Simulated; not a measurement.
# HRh3, r2SCAN: a self-consistent calculation at fixed positions

Program: an electronic-structure code (development build), plane waves with its own PAW datasets. The cell is a known structure type with other elements put in, then strained and with its atoms displaced. It was generated, and needn't be a real material.

## Input

Lengths are in Å, energies in eV and positions fractional. Keys for the starting density, mixing and convergence are left out.

```yaml
crystal:
  lattice:
    - [3.654011, 0.006686, 0.007404]
    - [0.006686, 3.677394, 0.001359]
    - [0.007404, 0.001359, 3.673531]
  atoms:
    - { symbol: H, position: [0.026371, 0.070559, 0.051025] }
    - { symbol: Rh, position: [0.059432, 0.436835, 0.46546] }
    - { symbol: Rh, position: [0.396835, 0.043567, 0.489327] }
    - { symbol: Rh, position: [0.556048, 0.512216, 0.977233] }
kpoints:
  mp_grid: { grid: [5, 5, 5], shift: [0.0, 0.0, 0.0] }
magnetization:
  spin_polarized: false
scf:
  occupations: { method: fermi_dirac }
  lower_state_search: "off"
hamiltonian:
  pseudopotentials: { kind: paw }
  xc: r2scan
basis:
  ecutwfc: 500
```

## Result

- Free energy: -19255.9484 eV per cell, -4813.9871 eV per atom (its zero depends on the PAW datasets)
- Energy extrapolated to zero smearing: -19255.8711 eV per cell
- Valence electrons: 52
- k-points at the start of the run: 63
- Spin: not polarised

Electrons near each atom are the smooth valence density's integral over a sphere (radii in Å: H 0.66, Rh 1.40). The spheres may overlap, only waves up to 11 Å⁻¹ are summed, and the values aren't ionic charges.

| Atom | Electrons |
|---|---|
| H 1 | 0.51 |
| Rh 2 | 17.45 |
| Rh 3 | 17.38 |
| Rh 4 | 16.41 |

Long-wave Fourier components of the smooth valence density, as its integral over the cell times exp(-iG·r), in electrons:

| h k l | d, Å | Re | Im |
|---|---|---|---|
| 0 1 0 | 3.677 | -11.2 | -7.48 |
| 0 0 1 | 3.674 | -11.3 | -1.92 |
| 1 0 0 | 3.654 | -9.23 | -7.78 |
| 0 1 1 | 2.600 | -10.5 | 6.36 |
| 0 1 -1 | 2.598 | -8.18 | 6.83 |
| 1 1 0 | 2.597 | -9.01 | -7.79 |
| 1 0 1 | 2.596 | -10.9 | 9.32 |
| 1 -1 0 | 2.587 | -2.82 | -3.36 |
| 1 0 -1 | 2.585 | -7.60 | 14.8 |
| 1 1 1 | 2.124 | 20.8 | 2.50 |
| 1 -1 1 | 2.118 | 17.8 | 1.28 |
| 1 1 -1 | 2.117 | 20.4 | -3.19 |
| 1 -1 -1 | 2.113 | 15.7 | -3.30 |
| 0 2 0 | 1.839 | 15.0 | -0.03 |

This state isn't known to be the ground state.
